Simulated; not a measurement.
# La4Os8, a composed functional: a self-consistent calculation at fixed positions

Program: an electronic-structure code (development build), plane waves with its own PAW datasets. The cell is a slab in vacuum. It was generated, and needn't be a real material.

## Input

Lengths are in Å, energies in eV and positions fractional. Keys for the starting density, mixing and convergence are left out.

```yaml
crystal:
  lattice:
    - [5.597986, 0.0, 0.0]
    - [-2.664412, 4.825949, 0.0]
    - [0.0, 0.0, 16.720677]
  atoms:
    - { symbol: La, position: [0.923776, 0.027004, 0.045493] }
    - { symbol: La, position: [0.566536, 0.345135, 0.339906] }
    - { symbol: La, position: [0.546774, 0.37175, 0.113717] }
    - { symbol: La, position: [0.252635, 0.702756, 0.416686] }
    - { symbol: Os, position: [0.655884, 0.883904, 0.220471] }
    - { symbol: Os, position: [0.25137, 0.21537, 0.506985] }
    - { symbol: Os, position: [0.08891, 0.852385, 0.22273] }
    - { symbol: Os, position: [0.795139, 0.229708, 0.499514] }
    - { symbol: Os, position: [0.29578, 0.685043, 0.075845] }
    - { symbol: Os, position: [0.926512, 0.028597, 0.362069] }
    - { symbol: Os, position: [0.09888, 0.413742, 0.236888] }
    - { symbol: Os, position: [0.688196, 0.713418, 0.48111] }
kpoints:
  mp_grid: { grid: [4, 4, 1], shift: [0.0, 0.5, 0.0] }
magnetization:
  spin_polarized: false
scf:
  occupations: { method: fermi_dirac }
  lower_state_search: "off"
hamiltonian:
  pseudopotentials: { kind: paw }
  xc: { exchange: r2scan, correlation: pbe }
basis:
  ecutwfc: 500
```

## Result

- Free energy: -116209.7401 eV per cell, -9684.1450 eV per atom (its zero depends on the PAW datasets)
- Energy extrapolated to zero smearing: -116209.4741 eV per cell
- Valence electrons: 172
- k-points at the start of the run: 8
- Spin: not polarised

Electrons near each atom are the smooth valence density's integral over a sphere (radii in Å: La 1.40, Os 1.40). The spheres may overlap, only waves up to 11 Å⁻¹ are summed, and the values aren't ionic charges.

| Atom | Electrons |
|---|---|
| La 1 | 8.23 |
| La 2 | 8.30 |
| La 3 | 8.32 |
| La 4 | 8.42 |
| Os 5 | 14.73 |
| Os 6 | 14.64 |
| Os 7 | 14.80 |
| Os 8 | 14.70 |
| Os 9 | 14.64 |
| Os 10 | 14.81 |
| Os 11 | 14.73 |
| Os 12 | 14.89 |

Long-wave Fourier components of the smooth valence density, as its integral over the cell times exp(-iG·r), in electrons:

| h k l | d, Å | Re | Im |
|---|---|---|---|
| 0 0 1 | 16.721 | -33.1 | -91.0 |
| 0 0 2 | 8.360 | 17.6 | -5.82 |
| 0 0 3 | 5.574 | -34.2 | -8.95 |
| 1 0 0 | 4.901 | 13.1 | 2.01 |
| 0 1 0 | 4.826 | 10.8 | 3.67 |
| 1 -1 0 | 4.784 | 14.7 | 24.8 |
| 1 0 1 | 4.703 | -5.28 | -28.4 |
| 1 0 -1 | 4.703 | -1.76 | -4.15 |
| 0 1 1 | 4.637 | 6.81 | 12.4 |
| 0 1 -1 | 4.637 | -17.0 | 26.4 |
| 1 -1 1 | 4.599 | -1.73 | -2.91 |
| 1 -1 -1 | 4.599 | -28.9 | 3.78 |
| 1 0 2 | 4.228 | -22.9 | 11.8 |
| 1 0 -2 | 4.228 | -0.27 | -2.62 |

This state isn't known to be the ground state.
